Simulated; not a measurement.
# Te8Os4Se, a composed functional: a self-consistent calculation at fixed positions

Program: an electronic-structure code (development build), plane waves with its own PAW datasets. The cell is a crystal's, with a point defect. It was generated, and needn't be a real material.

## Input

Lengths are in Å, energies in eV and positions fractional. Keys for the starting density, mixing and convergence are left out.

```yaml
crystal:
  lattice:
    - [6.500428, -0.126482, 0.035514]
    - [-0.126482, 6.507769, -0.071735]
    - [0.035514, -0.071735, 6.595431]
  atoms:
    - { symbol: Te, position: [0.385508, 0.37425, 0.393206] }
    - { symbol: Te, position: [0.110306, 0.629248, 0.884449] }
    - { symbol: Te, position: [0.865484, 0.088071, 0.629496] }
    - { symbol: Te, position: [0.609269, 0.862206, 0.108814] }
    - { symbol: Te, position: [0.616834, 0.617512, 0.637162] }
    - { symbol: Te, position: [0.871083, 0.367689, 0.108176] }
    - { symbol: Te, position: [0.109086, 0.887387, 0.366573] }
    - { symbol: Te, position: [0.384136, 0.095107, 0.88394] }
    - { symbol: Os, position: [0.996026, 0.007218, 0.007554] }
    - { symbol: Os, position: [0.510257, 0.01201, 0.486075] }
    - { symbol: Os, position: [0.491747, 0.508324, 0.001757] }
    - { symbol: Os, position: [0.990748, 0.48849, 0.502743] }
    - { symbol: Se, position: [0.858011, 0.806777, 0.749876] }
kpoints:
  mp_grid: { grid: [3, 3, 3], shift: [0.0, 0.0, 0.0] }
magnetization:
  spin_polarized: false
scf:
  occupations: { method: tetrahedron }
  lower_state_search: "off"
hamiltonian:
  pseudopotentials: { kind: paw }
  xc: { exchange: r2scan, correlation: pbe }
total_charge: -1
basis:
  ecutwfc: 500
```

## Result

- Free energy: -106983.4972 eV per cell, -8229.4998 eV per atom (its zero depends on the PAW datasets)
- Valence electrons: 209
- k-points at the start of the run: 14
- Spin: not polarised

Electrons near each atom are the smooth valence density's integral over a sphere (radii in Å: Te 1.40, Os 1.40, Se 1.40). The spheres may overlap, only waves up to 11 Å⁻¹ are summed, and the values aren't ionic charges.

| Atom | Electrons |
|---|---|
| Te 1 | 14.31 |
| Te 2 | 14.52 |
| Te 3 | 14.93 |
| Te 4 | 14.39 |
| Te 5 | 14.76 |
| Te 6 | 14.29 |
| Te 7 | 14.32 |
| Te 8 | 14.28 |
| Os 9 | 15.30 |
| Os 10 | 14.98 |
| Os 11 | 15.00 |
| Os 12 | 14.83 |
| Se 13 | 17.14 |

Long-wave Fourier components of the smooth valence density, as its integral over the cell times exp(-iG·r), in electrons:

| h k l | d, Å | Re | Im |
|---|---|---|---|
| 0 0 1 | 6.594 | 3.53 | 15.3 |
| 0 1 0 | 6.503 | 8.87 | 15.4 |
| 1 0 0 | 6.497 | 7.43 | 15.1 |
| 1 -1 0 | 4.688 | 13.7 | -3.66 |
| 0 1 -1 | 4.681 | 15.1 | 0.86 |
| 1 0 1 | 4.652 | -12.3 | 6.70 |
| 1 0 -1 | 4.604 | 13.5 | -8.67 |
| 0 1 1 | 4.581 | -14.5 | 7.49 |
| 1 1 0 | 4.510 | -4.66 | 11.3 |
| 1 -1 1 | 3.863 | 9.65 | 13.5 |
| 1 -1 -1 | 3.780 | 4.37 | -9.18 |
| 1 1 -1 | 3.736 | 23.5 | 0.54 |
| 1 1 1 | 3.709 | -0.14 | -14.8 |
| 0 0 2 | 3.297 | 34.0 | 0.41 |

This state isn't known to be the ground state.
